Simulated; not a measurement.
# Ni3Si4Yb2, RPBE: a self-consistent calculation at fixed positions

Program: an electronic-structure code (development build), plane waves with its own PAW datasets. The cell is a crystal's, with a point defect. It was generated, and needn't be a real material.

## Input

Lengths are in Å, energies in eV and positions fractional. Keys for the starting density, mixing and convergence are left out.

```yaml
crystal:
  lattice:
    - [-1.886249, 1.919501, 4.562758]
    - [3.85004, -0.005629, 0.034098]
    - [1.87499, 5.73856, -4.559198]
  atoms:
    - { symbol: Ni, position: [0.090241, 0.226234, 0.573337] }
    - { symbol: Ni, position: [0.371197, 0.767465, 0.877274] }
    - { symbol: Ni, position: [0.872354, 0.710274, 0.362485] }
    - { symbol: Si, position: [0.04735, 0.410908, 0.316281] }
    - { symbol: Si, position: [0.589923, 0.366816, 0.818884] }
    - { symbol: Si, position: [0.468856, 0.632511, 0.200973] }
    - { symbol: Si, position: [0.965955, 0.642631, 0.696224] }
    - { symbol: Yb, position: [0.979525, 0.024133, 0.99198] }
    - { symbol: Yb, position: [0.487002, 0.976416, 0.519095] }
kpoints:
  mp_grid: { grid: [4, 5, 3], shift: [0.0, 0.0, 0.0] }
magnetization:
  spin_polarized: false
scf:
  occupations: { method: tetrahedron }
  lower_state_search: "off"
hamiltonian:
  pseudopotentials: { kind: paw }
  xc: rpbe
basis:
  ecutwfc: 420
```

## Result

- Free energy: -47705.3674 eV per cell, -5300.5964 eV per atom (its zero depends on the PAW datasets)
- Valence electrons: 118
- k-points at the start of the run: 31
- Spin: not polarised

Electrons near each atom are the smooth valence density's integral over a sphere (radii in Å: Ni 1.38, Si 1.40, Yb 1.40). The spheres may overlap, only waves up to 11 Å⁻¹ are summed, and the values aren't ionic charges.

| Atom | Electrons |
|---|---|
| Ni 1 | 18.49 |
| Ni 2 | 18.25 |
| Ni 3 | 18.61 |
| Si 4 | 5.07 |
| Si 5 | 3.77 |
| Si 6 | 3.71 |
| Si 7 | 4.16 |
| Yb 8 | 22.19 |
| Yb 9 | 22.22 |

Long-wave Fourier components of the smooth valence density, as its integral over the cell times exp(-iG·r), in electrons:

| h k l | d, Å | Re | Im |
|---|---|---|---|
| 0 0 1 | 7.063 | -14.0 | 10.2 |
| 1 0 0 | 4.776 | 13.7 | -7.03 |
| 1 0 -1 | 4.578 | -8.49 | 7.65 |
| 0 1 0 | 3.572 | 31.2 | 14.7 |
| 1 0 1 | 3.534 | 25.5 | -13.4 |
| 0 0 2 | 3.531 | 37.6 | 15.5 |
| 1 -1 -1 | 3.526 | 29.8 | 19.3 |
| 0 1 1 | 3.387 | 8.75 | 16.6 |
| 1 -1 0 | 3.375 | 4.20 | 12.9 |
| 1 0 -2 | 3.303 | 12.3 | -2.31 |
| 0 1 -1 | 3.019 | -4.99 | 0.64 |
| 1 -1 -2 | 2.973 | -7.19 | 19.9 |
| 1 -1 1 | 2.719 | -4.95 | -2.73 |
| 0 1 2 | 2.711 | 0.00 | -15.5 |

This state isn't known to be the ground state.
